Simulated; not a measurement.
# Cl3Bi, r2SCANh: a self-consistent calculation at fixed positions

Program: an electronic-structure code (development build), plane waves with its own PAW datasets. The cell is a known structure type with other elements put in, at an estimated volume. It was generated, and needn't be a real material.

## Input

Lengths are in Å, energies in eV and positions fractional. Keys for the starting density, mixing and convergence are left out.

```yaml
crystal:
  lattice:
    - [0.0, 3.500664, 3.500664]
    - [3.500664, 0.0, 3.500664]
    - [3.500664, 3.500664, 0.0]
  atoms:
    - { symbol: Cl, position: [0.25, 0.25, 0.25] }
    - { symbol: Cl, position: [0.75, 0.75, 0.75] }
    - { symbol: Bi, position: [0.0, 0.0, 0.0] }
    - { symbol: Cl, position: [0.5, 0.5, 0.5] }
kpoints:
  mp_grid: { grid: [3, 3, 3], shift: [0, 0, 0] }
magnetization:
  spin_polarized: false
scf:
  occupations: { method: cold, width: 0.0127 }
hamiltonian:
  pseudopotentials: { kind: paw }
  xc: r2scanh
basis:
  ecutwfc: 500
```

## Result

The hybrid ran on the mesh above. Its free energy and density were then corrected to a 5×5×5 mesh, by adding the change that an r2SCAN run showed between the two meshes.

- Free energy: -15662.8674 eV per cell, -3915.7169 eV per atom (its zero depends on the PAW datasets)
- Valence electrons: 36
- k-points at the start of the run: 4
- Spin: not polarised

Electrons near each atom are the smooth valence density's integral over a sphere (radii in Å: Cl 1.28, Bi 1.40). The spheres may overlap, only waves up to 11 Å⁻¹ are summed, and the values aren't ionic charges.

| Atom | Electrons |
|---|---|
| Cl 1 | 6.19 |
| Cl 2 | 6.19 |
| Bi 3 | 12.26 |
| Cl 4 | 6.24 |

Long-wave Fourier components of the smooth valence density, as its integral over the cell times exp(-iG·r), in electrons:

| h k l | d, Å | Re | Im |
|---|---|---|---|
| 0 0 1 | 4.042 | 4.97 | 0.00 |
| 0 1 0 | 4.042 | 4.97 | 0.00 |
| 1 0 0 | 4.042 | 4.97 | 0.00 |
| 1 1 1 | 4.042 | 4.97 | 0.00 |
| 0 1 1 | 3.501 | 4.75 | 0.00 |
| 1 0 1 | 3.501 | 4.75 | 0.00 |
| 1 1 0 | 3.501 | 4.75 | 0.00 |
| 0 1 -1 | 2.475 | 13.7 | 0.00 |
| 1 0 -1 | 2.475 | 13.7 | 0.00 |
| 1 1 2 | 2.475 | 13.7 | 0.00 |
| 1 -1 0 | 2.475 | 13.7 | 0.00 |
| 1 2 1 | 2.475 | 13.7 | 0.00 |
| 2 1 1 | 2.475 | 13.7 | 0.00 |
| 0 1 2 | 2.111 | 3.25 | 0.00 |

This state isn't known to be the ground state.
